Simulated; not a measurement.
# Te6SnCu, r2SCAN: a self-consistent calculation at fixed positions

Program: an electronic-structure code (development build), plane waves with its own PAW datasets. The cell is a known structure type with other elements put in, at an estimated volume. It was generated, and needn't be a real material.

## Input

Lengths are in Å, energies in eV and positions fractional. Keys for the starting density, mixing and convergence are left out.

```yaml
crystal:
  lattice:
    - [3.937076, 1.971765, 5.58896]
    - [-2.964291, 5.989904, 0.0]
    - [-3.267231, 1.971765, 5.58896]
  atoms:
    - { symbol: Te, position: [0.748, 0.247, 0.123] }
    - { symbol: Te, position: [0.252, 0.753, 0.877] }
    - { symbol: Te, position: [0.737, 0.61, 0.529] }
    - { symbol: Te, position: [0.263, 0.39, 0.471] }
    - { symbol: Sn, position: [0.5, 0.5, 0.0] }
    - { symbol: Cu, position: [0.0, 0.0, 0.0] }
    - { symbol: Te, position: [0.25, 0.133, 0.114] }
    - { symbol: Te, position: [0.75, 0.867, 0.886] }
kpoints:
  mp_grid: { grid: [3, 3, 4], shift: [0.0, 0.5, 0.0] }
magnetization:
  spin_polarized: false
scf:
  occupations: { method: fermi_dirac, width: 0.0858 }
  lower_state_search: "off"
hamiltonian:
  pseudopotentials: { kind: paw }
  xc: r2scan
basis:
  ecutwfc: 500
```

## Result

- Free energy: -54632.5563 eV per cell, -6829.0695 eV per atom (its zero depends on the PAW datasets)
- Energy extrapolated to zero smearing: -54632.4498 eV per cell
- Valence electrons: 129
- k-points at the start of the run: 19
- Spin: not polarised

Electrons near each atom are the smooth valence density's integral over a sphere (radii in Å: Te 1.40, Sn 1.40, Cu 1.40). The spheres may overlap, only waves up to 11 Å⁻¹ are summed, and the values aren't ionic charges.

| Atom | Electrons |
|---|---|
| Te 1 | 14.13 |
| Te 2 | 14.13 |
| Te 3 | 14.08 |
| Te 4 | 14.08 |
| Sn 5 | 12.92 |
| Cu 6 | 18.70 |
| Te 7 | 14.12 |
| Te 8 | 14.12 |

Long-wave Fourier components of the smooth valence density, as its integral over the cell times exp(-iG·r), in electrons:

| h k l | d, Å | Re | Im |
|---|---|---|---|
| 1 0 0 | 6.061 | 3.13 | 0.00 |
| 0 1 0 | 5.649 | 3.63 | 0.00 |
| 1 0 1 | 5.589 | 3.99 | 0.00 |
| 0 1 1 | 5.513 | 5.19 | 0.00 |
| 0 0 1 | 5.072 | 40.7 | 0.00 |
| 1 1 1 | 4.864 | 39.2 | 0.00 |
| 1 -1 0 | 4.860 | 38.9 | 0.00 |
| 1 1 0 | 3.656 | 18.2 | 0.00 |
| 1 -1 -1 | 3.581 | 13.3 | 0.00 |
| 2 0 1 | 3.544 | 14.3 | 0.00 |
| 1 -1 1 | 3.442 | 0.47 | 0.00 |
| 1 1 2 | 3.381 | -7.44 | 0.00 |
| 0 2 1 | 3.340 | -6.05 | 0.00 |
| 1 0 -1 | 3.159 | 10.6 | 0.00 |

This state isn't known to be the ground state.
